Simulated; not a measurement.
# Pd3V, PBE: a self-consistent calculation at fixed positions

Program: an electronic-structure code (development build), plane waves with its own PAW datasets. The cell is a known structure type with other elements put in, then strained and with its atoms displaced. It was generated, and needn't be a real material.

## Input

Lengths are in Å, energies in eV and positions fractional. Keys for the starting density, mixing and convergence are left out.

```yaml
crystal:
  lattice:
    - [-0.001526, 3.840462, 0.025281]
    - [3.838834, -0.001526, -0.135908]
    - [2.05838, 1.893477, -4.029626]
  atoms:
    - { symbol: Pd, position: [0.75543, 0.255667, 0.498464] }
    - { symbol: Pd, position: [0.267024, 0.753767, 0.490423] }
    - { symbol: V, position: [0.009635, 0.008904, 0.99642] }
    - { symbol: Pd, position: [0.513332, 0.483373, 0.990507] }
kpoints:
  mp_grid: { grid: [5, 5, 5], shift: [0.5, 0.0, 0.5] }
magnetization:
  spin_polarized: false
scf:
  occupations: { method: fermi_dirac }
  lower_state_search: "off"
hamiltonian:
  pseudopotentials: { kind: paw }
  xc: pbe
basis:
  ecutwfc: 420
```

## Result

- Free energy: -23831.8724 eV per cell, -5957.9681 eV per atom (its zero depends on the PAW datasets)
- Energy extrapolated to zero smearing: -23831.8135 eV per cell
- Valence electrons: 67
- k-points at the start of the run: 63
- Spin: not polarised

Electrons near each atom are the smooth valence density's integral over a sphere (radii in Å: Pd 1.40, V 1.40). The spheres may overlap, only waves up to 11 Å⁻¹ are summed, and the values aren't ionic charges.

| Atom | Electrons |
|---|---|
| Pd 1 | 17.45 |
| Pd 2 | 17.47 |
| V 3 | 12.08 |
| Pd 4 | 17.47 |

Long-wave Fourier components of the smooth valence density, as the integral over the cell of the density times exp(-iG·r), in electrons:

| h k l | d, Å | Re | Im |
|---|---|---|---|
| 0 0 1 | 3.967 | -4.10 | 0.08 |
| 0 1 1 | 3.550 | -2.84 | -2.46 |
| 1 0 0 | 3.474 | -4.70 | 0.59 |
| 1 0 1 | 3.439 | -3.48 | -0.04 |
| 0 1 0 | 3.359 | -3.81 | -1.83 |
| 1 -1 0 | 2.713 | -3.16 | -1.16 |
| 1 1 1 | 2.712 | -3.03 | 1.53 |
| 1 -1 -1 | 2.303 | 33.0 | -3.71 |
| 1 1 2 | 2.283 | 32.9 | 0.23 |
| 0 1 2 | 2.252 | -3.02 | -2.07 |
| 1 1 0 | 2.198 | 31.3 | -2.23 |
| 1 0 -1 | 2.191 | -1.06 | 0.57 |
| 1 -1 1 | 2.180 | 31.1 | -1.06 |
| 1 0 2 | 2.165 | -1.87 | -0.39 |

This state isn't known to be the ground state.
